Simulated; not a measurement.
# SbBa2O6Ca, a composed functional: a self-consistent calculation at fixed positions

Program: an electronic-structure code (development build), plane waves with its own PAW datasets. The cell is a known structure type with other elements put in, then strained and with its atoms displaced. It was generated, and needn't be a real material.

## Input

Lengths are in Å, energies in eV and positions fractional. Keys for the starting density, mixing and convergence are left out.

```yaml
crystal:
  lattice:
    - [0.022914, 6.120161, 0.066714]
    - [5.728213, 0.022914, 0.090055]
    - [2.811606, 3.024157, -4.104944]
  atoms:
    - { symbol: Sb, position: [0.000723, 0.004567, 0.992646] }
    - { symbol: Ba, position: [0.750715, 0.243441, 0.501337] }
    - { symbol: Ba, position: [0.250436, 0.74592, 0.501049] }
    - { symbol: O, position: [0.258218, 0.207412, 0.0072] }
    - { symbol: O, position: [0.216155, 0.747158, 0.993118] }
    - { symbol: O, position: [0.745357, 0.790638, 0.001404] }
    - { symbol: O, position: [0.797191, 0.256872, 0.991081] }
    - { symbol: O, position: [0.229775, 0.238674, 0.535173] }
    - { symbol: O, position: [0.769941, 0.766006, 0.462749] }
    - { symbol: Ca, position: [0.502979, 0.50329, 0.00152] }
kpoints:
  mp_grid: { grid: [4, 4, 4], shift: [0.0, 0.0, 0.5] }
magnetization:
  spin_polarized: false
scf:
  occupations: { method: fermi_dirac }
  lower_state_search: "off"
hamiltonian:
  pseudopotentials: { kind: paw }
  xc: { exchange: { slater: 0.2, rpw86: 0.8 }, correlation: pbesol }
basis:
  ecutwfc: 420
```

## Result

- Free energy: -23655.8654 eV per cell, -2365.5865 eV per atom (its zero depends on the PAW datasets)
- Energy extrapolated to zero smearing: -23655.7656 eV per cell
- Valence electrons: 81
- k-points at the start of the run: 32
- Spin: not polarised

Electrons near each atom are the smooth valence density's integral over a sphere (radii in Å: Sb 1.40, Ba 1.40, O 0.95, Ca 1.40). The spheres may overlap, only waves up to 11 Å⁻¹ are summed, and the values aren't ionic charges.

| Atom | Electrons |
|---|---|
| Sb 1 | 14.30 |
| Ba 2 | 7.36 |
| Ba 3 | 7.37 |
| O 4 | 5.65 |
| O 5 | 5.68 |
| O 6 | 5.70 |
| O 7 | 5.73 |
| O 8 | 5.73 |
| O 9 | 5.68 |
| Ca 10 | 8.88 |

Long-wave Fourier components of the smooth valence density, as its integral over the cell times exp(-iG·r), in electrons:

| h k l | d, Å | Re | Im |
|---|---|---|---|
| 1 0 0 | 4.991 | 7.71 | -0.02 |
| 1 0 1 | 4.887 | 7.07 | 0.77 |
| 0 1 0 | 4.794 | 7.43 | -0.16 |
| 0 1 1 | 4.658 | 7.66 | 0.34 |
| 1 1 1 | 4.196 | 17.4 | -0.25 |
| 0 0 1 | 4.181 | 17.8 | 0.69 |
| 1 -1 0 | 4.166 | 17.3 | 0.97 |
| 2 0 1 | 3.059 | 13.7 | 0.76 |
| 1 1 0 | 3.019 | 12.3 | -0.62 |
| 1 -1 1 | 2.962 | 11.8 | -0.48 |
| 1 -1 -1 | 2.940 | 12.0 | 0.38 |
| 1 1 2 | 2.907 | 11.7 | 1.18 |
| 0 2 1 | 2.863 | 12.4 | -0.30 |
| 2 1 1 | 2.601 | 6.57 | 0.24 |

This state isn't known to be the ground state.
